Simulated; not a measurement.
# F6BrRb2Na, PBEsol: a self-consistent calculation at fixed positions

Program: an electronic-structure code (development build), plane waves with its own PAW datasets. The cell is a crystal's, with a point defect. It was generated, and needn't be a real material.

## Input

Lengths are in Å, energies in eV and positions fractional. Keys for the starting density, mixing and convergence are left out.

```yaml
crystal:
  lattice:
    - [-0.084464, 4.165288, 4.446346]
    - [4.224818, 0.047407, 4.314474]
    - [4.226784, 4.035382, 0.045441]
  atoms:
    - { symbol: F, position: [0.015423, 0.007807, 0.009559] }
    - { symbol: F, position: [0.778957, 0.221567, 0.231106] }
    - { symbol: Br, position: [0.204117, 0.782055, 0.235709] }
    - { symbol: F, position: [0.239416, 0.78462, 0.760813] }
    - { symbol: F, position: [0.771035, 0.228392, 0.783633] }
    - { symbol: F, position: [0.222228, 0.23071, 0.764381] }
    - { symbol: F, position: [0.790576, 0.765452, 0.209913] }
    - { symbol: Rb, position: [0.257542, 0.261971, 0.242572] }
    - { symbol: Rb, position: [0.729305, 0.759071, 0.754538] }
    - { symbol: Na, position: [0.501646, 0.497879, 0.490929] }
kpoints:
  mp_grid: { grid: [4, 4, 4], shift: [0.5, 0.5, 0.0] }
magnetization:
  spin_polarized: false
scf:
  occupations: { method: fermi_dirac }
  lower_state_search: "off"
hamiltonian:
  pseudopotentials: { kind: paw }
  xc: pbesol
basis:
  ecutwfc: 420
```

## Result

- Free energy: -15443.5454 eV per cell, -1544.3545 eV per atom (its zero depends on the PAW datasets)
- Energy extrapolated to zero smearing: -15443.3901 eV per cell
- Valence electrons: 76
- k-points at the start of the run: 32
- Spin: not polarised

Electrons near each atom are the smooth valence density's integral over a sphere (radii in Å: F 0.96, Br 1.40, Rb 1.40, Na 1.40). The spheres may overlap, only waves up to 11 Å⁻¹ are summed, and the values aren't ionic charges.

| Atom | Electrons |
|---|---|
| F 1 | 6.64 |
| F 2 | 6.59 |
| Br 3 | 6.70 |
| F 4 | 6.58 |
| F 5 | 6.57 |
| F 6 | 6.59 |
| F 7 | 6.58 |
| Rb 8 | 7.50 |
| Rb 9 | 7.49 |
| Na 10 | 8.56 |

Long-wave Fourier components of the smooth valence density, as its integral over the cell times exp(-iG·r), in electrons:

| h k l | d, Å | Re | Im |
|---|---|---|---|
| 1 0 0 | 5.017 | 3.87 | 1.00 |
| 1 1 1 | 4.886 | 5.39 | -0.08 |
| 0 1 0 | 4.815 | 4.08 | -2.12 |
| 0 0 1 | 4.812 | 4.08 | 0.99 |
| 1 1 0 | 4.354 | 12.8 | -0.78 |
| 0 1 1 | 4.267 | 12.5 | 0.70 |
| 1 0 1 | 4.073 | 16.7 | -0.44 |
| 1 0 -1 | 3.078 | 7.73 | 2.76 |
| 2 1 1 | 3.039 | 12.9 | -1.73 |
| 1 2 1 | 3.018 | 7.36 | -1.91 |
| 1 -1 0 | 2.975 | 12.7 | 0.49 |
| 1 1 2 | 2.918 | 12.2 | 2.62 |
| 0 1 -1 | 2.914 | 12.3 | -1.71 |
| 2 1 0 | 2.655 | -3.64 | 2.33 |

This state isn't known to be the ground state.
